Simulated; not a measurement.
# K2C2, BLYP: a self-consistent calculation at fixed positions

Program: an electronic-structure code (development build), plane waves with its own PAW datasets. The cell is a known structure type with other elements put in, at an estimated volume. It was generated, and needn't be a real material.

## Input

Lengths are in Å, energies in eV and positions fractional. Keys for the starting density, mixing and convergence are left out.

```yaml
crystal:
  lattice:
    - [-2.439644, 3.727456, 3.136661]
    - [4.879289, 0.0, 0.0]
    - [2.439644, 3.727456, -3.136661]
  atoms:
    - { symbol: K, position: [0.2446, 0.0, 0.2446] }
    - { symbol: K, position: [0.7554, 0.0, 0.7554] }
    - { symbol: C, position: [0.3886, 0.3886, 0.6114] }
    - { symbol: C, position: [0.6114, 0.6114, 0.3886] }
kpoints:
  mp_grid: { grid: [4, 5, 4], shift: [0.5, 0.0, 0.5] }
magnetization:
  spin_polarized: false
scf:
  occupations: { method: gaussian, width: 0.017 }
  lower_state_search: "off"
hamiltonian:
  pseudopotentials: { kind: paw }
  xc: blyp
basis:
  ecutwfc: 420
```

## Result

- Free energy: -3589.8565 eV per cell, -897.4641 eV per atom (its zero depends on the PAW datasets)
- Energy extrapolated to zero smearing: -3589.8565 eV per cell
- Valence electrons: 26
- k-points at the start of the run: 26
- Spin: not polarised

Electrons near each atom are the smooth valence density's integral over a sphere (radii in Å: K 1.40, C 1.06). The spheres may overlap, only waves up to 11 Å⁻¹ are summed, and the values aren't ionic charges.

| Atom | Electrons |
|---|---|
| K 1 | 7.83 |
| K 2 | 7.83 |
| C 3 | 3.83 |
| C 4 | 3.83 |

Long-wave Fourier components of the smooth valence density, as its integral over the cell times exp(-iG·r), in electrons:

| h k l | d, Å | Re | Im |
|---|---|---|---|
| 0 0 1 | 4.800 | -4.72 | 0.00 |
| 1 0 0 | 4.800 | -4.72 | 0.00 |
| 0 1 1 | 4.083 | 6.79 | 0.00 |
| 1 -1 0 | 4.083 | 6.79 | 0.00 |
| 0 1 0 | 3.852 | 7.72 | 0.00 |
| 1 -1 -1 | 3.852 | 7.72 | 0.00 |
| 1 0 1 | 3.728 | -6.02 | 0.00 |
| 1 0 -1 | 3.137 | 11.2 | 0.00 |
| 0 1 2 | 2.679 | -12.0 | 0.00 |
| 1 1 1 | 2.679 | -12.0 | 0.00 |
| 1 -1 1 | 2.679 | -12.0 | 0.00 |
| 2 -1 0 | 2.679 | -12.0 | 0.00 |
| 1 -1 -2 | 2.487 | 0.73 | 0.00 |
| 2 -1 -1 | 2.487 | 0.73 | 0.00 |

This state isn't known to be the ground state.
